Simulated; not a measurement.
# TbO2, r2SCAN: a self-consistent calculation at fixed positions

Program: an electronic-structure code (development build), plane waves with its own PAW datasets. The cell is a known structure type with other elements put in, at an estimated volume. It was generated, and needn't be a real material.

## Input

Lengths are in Å, energies in eV and positions fractional. Keys for the starting density, mixing and convergence are left out.

```yaml
crystal:
  lattice:
    - [0.0, 2.60085616, 2.60085616]
    - [2.60085616, 0.0, 2.60085616]
    - [2.60085616, 2.60085616, 0.0]
  atoms:
    - { symbol: Tb, position: [0.0, 0.0, 0.0], spin: 7.0 }
    - { symbol: O, position: [0.25, 0.25, 0.25] }
    - { symbol: O, position: [0.75, 0.75, 0.75] }
kpoints:
  mp_grid: { grid: [6, 6, 6], shift: [0.0, 0.0, 0.0] }
magnetization:
  spin_polarized: true
scf:
  occupations: { method: fermi_dirac }
hamiltonian:
  pseudopotentials: { kind: paw }
  xc: r2scan
basis:
  ecutwfc: 500
```

## Result

- Free energy: -11098.9963 eV per cell, -3699.6654 eV per atom (its zero depends on the PAW datasets)
- Energy extrapolated to zero smearing: -11098.9942 eV per cell
- Valence electrons: 31
- k-points at the start of the run: 16
- Spin: collinear
- Total spin moment of the cell: about 7.0 μB

Electrons near each atom are the smooth valence density's integral over a sphere (radii in Å: Tb 1.40, O 0.95). The spheres may overlap, only waves up to 11 Å⁻¹ are summed, and the values aren't ionic charges. The spin moments are the program's own, from other spheres that don't overlap.

| Atom | Electrons | Spin moment, μB |
|---|---|---|
| Tb 1 | 16.89 | 6.41 |
| O 2 | 5.78 | 0.26 |
| O 3 | 5.78 | 0.26 |

Long-wave Fourier components of the smooth valence density, as its integral over the cell times exp(-iG·r), in electrons:

| h k l | d, Å | Re | Im |
|---|---|---|---|
| 0 0 1 | 3.003 | 11.4 | 0.00 |
| 0 1 0 | 3.003 | 11.4 | 0.00 |
| 1 0 0 | 3.003 | 11.4 | 0.00 |
| 1 1 1 | 3.003 | 11.4 | 0.00 |
| 0 1 1 | 2.601 | 1.82 | 0.00 |
| 1 0 1 | 2.601 | 1.82 | 0.00 |
| 1 1 0 | 2.601 | 1.82 | 0.00 |
| 1 2 1 | 1.839 | 12.0 | 0.00 |
| 2 1 1 | 1.839 | 12.0 | 0.00 |
| 0 1 -1 | 1.839 | 12.0 | 0.00 |
| 1 0 -1 | 1.839 | 12.0 | 0.00 |
| 1 1 2 | 1.839 | 12.0 | 0.00 |
| 1 -1 0 | 1.839 | 12.0 | 0.00 |
| 0 1 2 | 1.568 | 4.92 | 0.00 |

This state isn't known to be the ground state. An open f shell has many self-consistent states, and a run often ends in a higher one.
